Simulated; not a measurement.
# F6Cr2K2, revPBE: a self-consistent calculation at fixed positions

Program: an electronic-structure code (development build), plane waves with its own PAW datasets. The cell is a slab in vacuum. It was generated, and needn't be a real material.

## Input

Lengths are in Å, energies in eV and positions fractional. Keys for the starting density, mixing and convergence are left out.

```yaml
crystal:
  lattice:
    - [5.841817, 0.0, 0.0]
    - [-0.196998, -5.896802, 0.0]
    - [0.0, 0.0, 12.690003]
  atoms:
    - { symbol: F, position: [0.173875, 0.382773, 0.251538] }
    - { symbol: F, position: [0.655362, 0.871359, 0.264019] }
    - { symbol: Cr, position: [0.924826, 0.130204, 0.274694] }
    - { symbol: Cr, position: [0.386192, 0.65328, 0.242402] }
    - { symbol: K, position: [0.389554, 0.130329, 0.092586] }
    - { symbol: K, position: [0.890521, 0.604717, 0.088777] }
    - { symbol: F, position: [0.406749, 0.591736, 0.071148] }
    - { symbol: F, position: [0.149386, 0.869335, 0.248581] }
    - { symbol: F, position: [0.845263, 0.146848, 0.091677] }
    - { symbol: F, position: [0.638502, 0.435041, 0.239883] }
kpoints:
  mp_grid: { grid: [3, 3, 1], shift: [0.0, 0.5, 0.0] }
magnetization:
  spin_polarized: false
scf:
  occupations: { method: fermi_dirac, width: 0.0116 }
  lower_state_search: "off"
hamiltonian:
  pseudopotentials: { kind: paw }
  xc: revpbe
basis:
  ecutwfc: 420
```

## Result

- Free energy: -14703.9267 eV per cell, -1470.3927 eV per atom (its zero depends on the PAW datasets)
- Energy extrapolated to zero smearing: -14703.9194 eV per cell
- Valence electrons: 88
- k-points at the start of the run: 5
- Spin: not polarised

Electrons near each atom are the smooth valence density's integral over a sphere (radii in Å: F 0.96, Cr 1.40, K 1.40). The spheres may overlap, only waves up to 11 Å⁻¹ are summed, and the values aren't ionic charges.

| Atom | Electrons |
|---|---|
| F 1 | 6.71 |
| F 2 | 6.69 |
| Cr 3 | 12.87 |
| Cr 4 | 13.48 |
| K 5 | 7.82 |
| K 6 | 7.82 |
| F 7 | 6.66 |
| F 8 | 6.72 |
| F 9 | 6.65 |
| F 10 | 6.69 |

Long-wave Fourier components of the smooth valence density, as its integral over the cell times exp(-iG·r), in electrons:

| h k l | d, Å | Re | Im |
|---|---|---|---|
| 0 0 1 | 12.690 | 24.9 | -70.8 |
| 0 0 2 | 6.345 | -37.6 | -22.5 |
| 0 1 0 | 5.897 | -3.00 | 1.03 |
| 1 0 0 | 5.839 | -1.25 | -1.12 |
| 0 1 1 | 5.348 | -2.87 | 0.68 |
| 0 1 -1 | 5.348 | -6.39 | -1.75 |
| 1 0 1 | 5.304 | -5.45 | -0.07 |
| 1 0 -1 | 5.304 | -2.03 | -0.03 |
| 0 1 2 | 4.319 | -1.71 | 1.66 |
| 0 1 -2 | 4.319 | -1.05 | -9.13 |
| 1 0 2 | 4.296 | -2.45 | 7.85 |
| 1 0 -2 | 4.296 | -1.21 | -1.32 |
| 0 0 3 | 4.230 | 2.53 | 20.3 |
| 1 -1 0 | 4.220 | 4.14 | 20.7 |

This state isn't known to be the ground state.
